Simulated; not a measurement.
# Rb4, PBE: a self-consistent calculation at fixed positions

Program: an electronic-structure code (development build), plane waves with its own PAW datasets. The system is an isolated atom, molecule or cluster in a periodic box.

## Input

Lengths are in Å, energies in eV and positions fractional. Keys for the starting density, mixing and convergence are left out.

```yaml
crystal:
  lattice:
    - [19.250229, 0.0, 0.0]
    - [0.0, 19.250229, 0.0]
    - [0.0, 0.0, 19.250229]
  atoms:
    - { symbol: Rb, position: [0.5, 0.5, 0.5] }
    - { symbol: Rb, position: [0.389857498, 0.690772615, 0.5] }
    - { symbol: Rb, position: [0.610142502, 0.309227385, 0.5] }
    - { symbol: Rb, position: [0.720285004, 0.5, 0.5] }
kpoints:
  mp_grid: { grid: [1, 1, 1], shift: [0.0, 0.0, 0.0] }
magnetization:
  spin_polarized: false
scf:
  occupations: { method: gaussian, width: 0.0424 }
  lower_state_search: "off"
hamiltonian:
  pseudopotentials: { kind: paw }
  xc: pbe
basis:
  ecutwfc: 420
```

## Result

- Free energy: -13067.4344 eV per cell, -3266.8586 eV per atom (its zero depends on the PAW datasets)
- Energy extrapolated to zero smearing: -13067.4344 eV per cell
- Valence electrons: 36
- k-points at the start of the run: 1
- Spin: not polarised

Electrons near each atom are the smooth valence density's integral over a sphere (radii in Å: Rb 1.40). The spheres may overlap, only waves up to 11 Å⁻¹ are summed, and the values aren't ionic charges.

| Atom | Electrons |
|---|---|
| Rb 1 | 7.43 |
| Rb 2 | 7.43 |
| Rb 3 | 7.43 |
| Rb 4 | 7.43 |

Long-wave Fourier components of the smooth valence density, as its integral over the cell times exp(-iG·r), in electrons:

| h k l | d, Å | Re | Im |
|---|---|---|---|
| 0 0 1 | 19.250 | -35.0 | 0.00 |
| 0 1 0 | 19.250 | -23.9 | 0.08 |
| 1 0 0 | 19.250 | -23.9 | 8.49 |
| 0 1 1 | 13.612 | 23.3 | -0.05 |
| 0 1 -1 | 13.612 | 23.3 | -0.05 |
| 1 0 1 | 13.612 | 23.3 | -8.29 |
| 1 0 -1 | 13.612 | 23.3 | -8.29 |
| 1 1 0 | 13.612 | 25.3 | -8.47 |
| 1 -1 0 | 13.612 | 4.80 | -8.06 |
| 1 1 1 | 11.114 | -24.6 | 8.24 |
| 1 1 -1 | 11.114 | -24.6 | 8.24 |
| 1 -1 1 | 11.114 | -4.68 | 7.91 |
| 1 -1 -1 | 11.114 | -4.68 | 7.91 |
| 0 0 2 | 9.625 | 32.3 | 0.00 |

This state isn't known to be the ground state.
